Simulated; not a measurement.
# Ge8Ni2Ho2, a composed functional: a self-consistent calculation at fixed positions

Program: an electronic-structure code (development build), plane waves with its own PAW datasets. The cell is a known structure type with other elements put in, at an estimated volume. It was generated, and needn't be a real material.

## Input

Lengths are in Å, energies in eV and positions fractional. Keys for the starting density, mixing and convergence are left out.

```yaml
crystal:
  lattice:
    - [4.002308, 0.0, 0.0]
    - [2.001154, -7.485195, 0.0]
    - [0.0, 0.0, -6.46314]
  atoms:
    - { symbol: Ge, position: [0.5, 0.0, 0.0] }
    - { symbol: Ge, position: [0.5, 0.0, 0.5] }
    - { symbol: Ge, position: [0.316, 0.368, 0.949] }
    - { symbol: Ge, position: [0.684, 0.632, 0.449] }
    - { symbol: Ge, position: [0.684, 0.632, 0.051] }
    - { symbol: Ge, position: [0.316, 0.368, 0.551] }
    - { symbol: Ni, position: [0.774, 0.452, 0.75] }
    - { symbol: Ni, position: [0.226, 0.548, 0.25] }
    - { symbol: Ho, position: [0.119, 0.762, 0.75] }
    - { symbol: Ho, position: [0.881, 0.238, 0.25] }
    - { symbol: Ge, position: [0.927, 0.146, 0.75] }
    - { symbol: Ge, position: [0.073, 0.854, 0.25] }
kpoints:
  mp_grid: { grid: [5, 3, 3], shift: [0.5, 0.5, 0.0] }
magnetization:
  spin_polarized: false
scf:
  occupations: { method: fermi_dirac }
  lower_state_search: standard
hamiltonian:
  pseudopotentials: { kind: paw }
  xc: { exchange: r2scan, correlation: pbe }
basis:
  ecutwfc: 500
```

## Result

- Free energy: -68762.7390 eV per cell, -5730.2282 eV per atom (its zero depends on the PAW datasets)
- Energy extrapolated to zero smearing: -68762.3626 eV per cell
- Valence electrons: 190
- k-points at the start of the run: 23 (the crystal's symmetry wasn't imposed)
- Spin: not polarised

Electrons near each atom are the smooth valence density's integral over a sphere (radii in Å: Ge 1.40, Ni 1.38, Ho 1.40). The spheres may overlap, only waves up to 11 Å⁻¹ are summed, and the values aren't ionic charges.

| Atom | Electrons |
|---|---|
| Ge 1 | 12.96 |
| Ge 2 | 12.96 |
| Ge 3 | 13.22 |
| Ge 4 | 13.22 |
| Ge 5 | 13.22 |
| Ge 6 | 13.22 |
| Ni 7 | 18.21 |
| Ni 8 | 18.21 |
| Ho 9 | 19.01 |
| Ho 10 | 19.01 |
| Ge 11 | 13.02 |
| Ge 12 | 13.02 |

Long-wave Fourier components of the smooth valence density, as its integral over the cell times exp(-iG·r), in electrons:

| h k l | d, Å | Re | Im |
|---|---|---|---|
| 0 1 0 | 7.485 | -23.1 | 0.00 |
| 0 1 1 | 4.892 | 4.93 | -0.01 |
| 0 1 -1 | 4.892 | -4.93 | -0.01 |
| 1 0 0 | 3.866 | 7.59 | 0.00 |
| 1 1 0 | 3.866 | 7.59 | 0.00 |
| 0 2 0 | 3.743 | 6.39 | 0.00 |
| 1 0 1 | 3.318 | -6.02 | 0.00 |
| 1 0 -1 | 3.318 | 6.02 | 0.00 |
| 1 1 1 | 3.318 | 6.02 | 0.00 |
| 1 1 -1 | 3.318 | -6.02 | 0.00 |
| 0 2 1 | 3.239 | -13.5 | 0.00 |
| 0 2 -1 | 3.239 | 13.5 | 0.00 |
| 0 0 2 | 3.232 | -24.4 | 0.00 |
| 1 2 0 | 3.122 | -7.87 | 0.00 |

This state isn't known to be the ground state.
